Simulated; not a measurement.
# Ba2Mn2O6, r2SCAN: a self-consistent calculation at fixed positions

Program: an electronic-structure code (development build), plane waves with its own PAW datasets. The cell is a known structure type with other elements put in, at an estimated volume. It was generated, and needn't be a real material.

## Input

Lengths are in Å, energies in eV and positions fractional. Keys for the starting density, mixing and convergence are left out.

```yaml
crystal:
  lattice:
    - [-4.00295234, 2.85047402, 2.8592661]
    - [0.0, -2.85047402, 2.8592661]
    - [-4.00295234, -2.85047402, -2.8592661]
  atoms:
    - { symbol: Ba, position: [0.0, 0.0, 0.0] }
    - { symbol: Ba, position: [0.5, 0.0, 0.5] }
    - { symbol: Mn, position: [0.00395, 0.5079, 0.49605], spin: 4.5 }
    - { symbol: Mn, position: [0.50395, 0.5079, 0.99605], spin: -4.5 }
    - { symbol: O, position: [0.24605, 0.4921, 0.75395] }
    - { symbol: O, position: [0.74605, 0.4921, 0.25395] }
    - { symbol: O, position: [0.001255, 0.99371, 0.498745] }
    - { symbol: O, position: [0.501255, 0.99371, 0.998745] }
    - { symbol: O, position: [0.246855, 0.50251, 0.253145] }
    - { symbol: O, position: [0.746855, 0.50251, 0.753145] }
kpoints:
  mp_grid: { grid: [3, 5, 3], shift: [0.5, 0.5, 0.5] }
magnetization:
  spin_polarized: true
scf:
  occupations: { method: cold, width: 0.0825 }
hamiltonian:
  pseudopotentials: { kind: paw }
  xc: r2scan
total_charge: -1
basis:
  ecutwfc: 500
```

## Result

- Free energy: -23147.1056 eV per cell, -2314.7106 eV per atom (its zero depends on the PAW datasets)
- Energy extrapolated to zero smearing: -23147.1058 eV per cell
- Valence electrons: 87
- k-points at the start of the run: 16
- Spin: collinear
- Total spin moment of the cell: about -7.0 μB

Electrons near each atom are the smooth valence density's integral over a sphere (radii in Å: Ba 1.40, Mn 1.40, O 0.95). The spheres may overlap, only waves up to 11 Å⁻¹ are summed, and the values aren't ionic charges. The spin moments are the program's own, from other spheres that don't overlap.

| Atom | Electrons | Spin moment, μB |
|---|---|---|
| Ba 1 | 7.46 | 0.00 |
| Ba 2 | 7.46 | 0.00 |
| Mn 3 | 14.91 | -3.07 |
| Mn 4 | 14.91 | -3.07 |
| O 5 | 5.71 | 0.00 |
| O 6 | 5.71 | 0.00 |
| O 7 | 5.71 | -0.01 |
| O 8 | 5.71 | -0.01 |
| O 9 | 5.71 | 0.00 |
| O 10 | 5.71 | 0.00 |

Long-wave Fourier components of the smooth valence density, as its integral over the cell times exp(-iG·r), in electrons:

| h k l | d, Å | Re | Im |
|---|---|---|---|
| 0 1 0 | 4.037 | -23.3 | 1.24 |
| 1 0 -1 | 4.037 | -23.3 | 1.24 |
| 1 0 1 | 4.003 | -23.3 | 0.00 |
| 1 1 -1 | 2.859 | 17.1 | -1.54 |
| 1 -1 -1 | 2.850 | 17.2 | 0.00 |
| 0 0 2 | 2.843 | 17.1 | 1.92 |
| 1 1 1 | 2.843 | 17.1 | -1.92 |
| 1 -1 1 | 2.843 | 17.1 | 1.92 |
| 2 0 0 | 2.843 | 17.1 | -1.92 |
| 0 1 -2 | 2.327 | 8.55 | 2.81 |
| 2 1 0 | 2.327 | 8.55 | 2.81 |
| 0 1 2 | 2.322 | 8.44 | 0.00 |
| 2 -1 0 | 2.322 | 8.44 | 0.00 |
| 0 2 0 | 2.019 | 35.3 | -0.59 |

This state isn't known to be the ground state.
